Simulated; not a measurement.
# Mn2Au2Ge2, r2SCANh: a self-consistent calculation at fixed positions

Program: an electronic-structure code (development build), plane waves with its own PAW datasets. The cell is a known structure type with other elements put in, then strained and with its atoms displaced. It was generated, and needn't be a real material.

## Input

Lengths are in Å, energies in eV and positions fractional. Keys for the starting density, mixing and convergence are left out.

```yaml
crystal:
  lattice:
    - [4.086487, 0.081108, -0.023588]
    - [0.081108, 4.346225, 0.036658]
    - [-0.035756, 0.055568, 6.040343]
  atoms:
    - { symbol: Mn, position: [0.040272, 0.019165, 0.997505], spin: 4.5 }
    - { symbol: Mn, position: [0.45003, 0.473612, 0.988569], spin: 4.5 }
    - { symbol: Au, position: [0.482898, 0.962433, 0.778852] }
    - { symbol: Au, position: [0.031552, 0.506424, 0.284105] }
    - { symbol: Ge, position: [0.555597, 0.926911, 0.243328] }
    - { symbol: Ge, position: [0.00971, 0.589208, 0.698169] }
kpoints:
  mp_grid: { grid: [3, 3, 2], shift: [0, 0, 0] }
magnetization:
  spin_polarized: true
scf:
  occupations: { method: fermi_dirac }
hamiltonian:
  pseudopotentials: { kind: paw }
  xc: r2scanh
basis:
  ecutwfc: 500
```

## Result

The hybrid ran on the mesh above. Its free energy and density were then corrected to a 5×4×3 mesh, by adding the change that an r2SCAN run showed between the two meshes.

- Free energy: -42734.6512 eV per cell, -7122.4419 eV per atom (its zero depends on the PAW datasets)
- Valence electrons: 96
- k-points at the start of the run: 10
- Spin: collinear
- Total spin moment of the cell: about 7.6 μB

Electrons near each atom are the smooth valence density's integral over a sphere (radii in Å: Mn 1.40, Au 1.40, Ge 1.40). The spheres may overlap, only waves up to 11 Å⁻¹ are summed, and the values aren't ionic charges. The spin moments are the program's own, from other spheres that don't overlap.

| Atom | Electrons | Spin moment, μB |
|---|---|---|
| Mn 1 | 14.71 | 3.62 |
| Mn 2 | 14.56 | 3.81 |
| Au 3 | 18.22 | 0.12 |
| Au 4 | 18.03 | 0.02 |
| Ge 5 | 12.98 | -0.12 |
| Ge 6 | 13.01 | -0.19 |

Long-wave Fourier components of the smooth valence density, as its integral over the cell times exp(-iG·r), in electrons:

| h k l | d, Å | Re | Im |
|---|---|---|---|
| 0 0 1 | 6.039 | 22.8 | 0.62 |
| 0 1 0 | 4.343 | 0.23 | 11.7 |
| 1 0 0 | 4.084 | 0.72 | -8.05 |
| 0 1 1 | 3.557 | 5.54 | 2.91 |
| 0 1 -1 | 3.496 | 11.5 | -11.4 |
| 1 0 -1 | 3.402 | -11.8 | 0.58 |
| 1 0 1 | 3.364 | -5.16 | -11.7 |
| 1 1 0 | 3.034 | -21.2 | 4.41 |
| 0 0 2 | 3.020 | -18.4 | 4.28 |
| 1 -1 0 | 2.920 | -17.3 | 5.75 |
| 1 1 1 | 2.715 | 19.6 | 1.08 |
| 1 1 -1 | 2.708 | 20.1 | -4.99 |
| 1 -1 -1 | 2.650 | 10.7 | 2.26 |
| 1 -1 1 | 2.607 | 31.7 | 1.21 |

This state isn't known to be the ground state.
